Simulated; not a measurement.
# Pb4Hg2, a composed functional: a self-consistent calculation at fixed positions

Program: an electronic-structure code (development build), plane waves with its own PAW datasets. The cell is a known structure type with other elements put in, at an estimated volume. It was generated, and needn't be a real material.

## Input

Lengths are in Å, energies in eV and positions fractional. Keys for the starting density, mixing and convergence are left out.

```yaml
crystal:
  lattice:
    - [2.002073, 3.467691, 0.0]
    - [-2.002073, 3.467691, 0.0]
    - [0.0, 0.0, 12.621349]
  atoms:
    - { symbol: Pb, position: [0.3333, 0.3334, 0.0] }
    - { symbol: Pb, position: [0.6666, 0.6667, 0.5] }
    - { symbol: Hg, position: [0.3333, 0.3334, 0.375] }
    - { symbol: Hg, position: [0.6666, 0.6667, 0.875] }
    - { symbol: Pb, position: [0.0, 0.0, 0.25] }
    - { symbol: Pb, position: [0.0, 0.0, 0.75] }
kpoints:
  mp_grid: { grid: [5, 5, 2], shift: [0.0, 0.0, 0.5] }
magnetization:
  spin_polarized: false
scf:
  occupations: { method: methfessel_paxton, width: 0.0279 }
  lower_state_search: "off"
hamiltonian:
  pseudopotentials: { kind: paw }
  xc: { exchange: pbe, correlation: pbe }
basis:
  ecutwfc: 420
```

## Result

- Free energy: -75249.9219 eV per cell, -12541.6537 eV per atom (its zero depends on the PAW datasets)
- Energy extrapolated to zero smearing: -75249.9215 eV per cell
- Valence electrons: 96
- k-points at the start of the run: 15
- Spin: not polarised

Electrons near each atom are the smooth valence density's integral over a sphere (radii in Å: Pb 1.40, Hg 1.40). The spheres may overlap, only waves up to 11 Å⁻¹ are summed, and the values aren't ionic charges.

| Atom | Electrons |
|---|---|
| Pb 1 | 12.05 |
| Pb 2 | 12.05 |
| Hg 3 | 18.87 |
| Hg 4 | 18.87 |
| Pb 5 | 12.06 |
| Pb 6 | 12.06 |

Long-wave Fourier components of the smooth valence density, as its integral over the cell times exp(-iG·r), in electrons:

| h k l | d, Å | Re | Im |
|---|---|---|---|
| 0 0 2 | 6.311 | 0.01 | 35.5 |
| 0 1 0 | 3.468 | -5.34 | 0.01 |
| 1 0 0 | 3.468 | -5.34 | -0.01 |
| 1 1 0 | 3.468 | -5.32 | 0.00 |
| 0 1 1 | 3.344 | -16.6 | 2.26 |
| 0 1 -1 | 3.344 | 16.6 | 2.25 |
| 1 0 1 | 3.344 | -16.6 | 2.25 |
| 1 0 -1 | 3.344 | 16.6 | 2.26 |
| 1 1 1 | 3.344 | 16.6 | -2.25 |
| 1 1 -1 | 3.344 | -16.6 | -2.25 |
| 0 0 4 | 3.155 | 5.27 | 0.00 |
| 0 1 2 | 3.039 | -22.7 | -12.6 |
| 0 1 -2 | 3.039 | -22.7 | 12.6 |
| 1 0 2 | 3.039 | -22.7 | -12.6 |

This state isn't known to be the ground state.
